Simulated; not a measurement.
# Sn2Lu2Ag2, PBE0: a self-consistent calculation at fixed positions

Program: an electronic-structure code (development build), plane waves with its own PAW datasets. The cell is strained, with displaced atoms. It was generated, and needn't be a real material.

## Input

Lengths are in Å, energies in eV and positions fractional. Keys for the starting density, mixing and convergence are left out.

```yaml
crystal:
  lattice:
    - [4.541761, -2.2e-05, 0.002043]
    - [-2.270899, 3.933516, -0.003185]
    - [0.003187, -0.003898, 7.093431]
  atoms:
    - { symbol: Sn, position: [0.306511, 0.653181, 0.286392] }
    - { symbol: Sn, position: [0.674977, 0.341941, 0.766645] }
    - { symbol: Lu, position: [0.038567, 0.009632, 0.011787] }
    - { symbol: Lu, position: [0.014686, 0.998369, 0.49787] }
    - { symbol: Ag, position: [0.323856, 0.636745, 0.67643] }
    - { symbol: Ag, position: [0.662273, 0.338645, 0.195039] }
kpoints:
  mp_grid: { grid: [3, 3, 2], shift: [0, 0, 0] }
magnetization:
  spin_polarized: false
scf:
  occupations: { method: fermi_dirac }
hamiltonian:
  pseudopotentials: { kind: paw }
  xc: pbe0
basis:
  ecutwfc: 420
```

## Result

The hybrid ran on the mesh above. Its free energy and density were then corrected to a 5×5×3 mesh, by adding the change that a PBE run showed between the two meshes.

- Free energy: -56704.2378 eV per cell, -9450.7063 eV per atom (its zero depends on the PAW datasets)
- Valence electrons: 116
- k-points at the start of the run: 10
- Spin: not polarised

Electrons near each atom are the smooth valence density's integral over a sphere (radii in Å: Sn 1.40, Lu 1.40, Ag 1.40). The spheres may overlap, only waves up to 11 Å⁻¹ are summed, and the values aren't ionic charges.

| Atom | Electrons |
|---|---|
| Sn 1 | 12.57 |
| Sn 2 | 12.51 |
| Lu 3 | 22.82 |
| Lu 4 | 22.89 |
| Ag 5 | 18.40 |
| Ag 6 | 18.36 |

Long-wave Fourier components of the smooth valence density, as the integral over the cell of the density times exp(-iG·r), in electrons:

| h k l | d, Å | Re | Im |
|---|---|---|---|
| 0 0 1 | 7.093 | -3.48 | -2.54 |
| 0 1 0 | 3.933 | 10.4 | -2.53 |
| 1 -1 0 | 3.933 | 15.7 | -5.62 |
| 1 0 0 | 3.933 | 16.1 | -7.62 |
| 0 0 2 | 3.547 | 0.37 | -16.4 |
| 1 -1 1 | 3.442 | -7.45 | -13.9 |
| 0 1 -1 | 3.442 | 7.69 | -9.78 |
| 1 0 1 | 3.440 | 5.36 | 8.30 |
| 1 0 -1 | 3.439 | -5.29 | 11.0 |
| 0 1 1 | 3.438 | -3.46 | -15.2 |
| 1 -1 -1 | 3.438 | 8.89 | -13.9 |
| 1 -1 2 | 2.636 | 45.0 | 0.14 |
| 0 1 -2 | 2.635 | 48.7 | -3.11 |
| 1 0 2 | 2.634 | 43.1 | -2.57 |

This state isn't known to be the ground state.
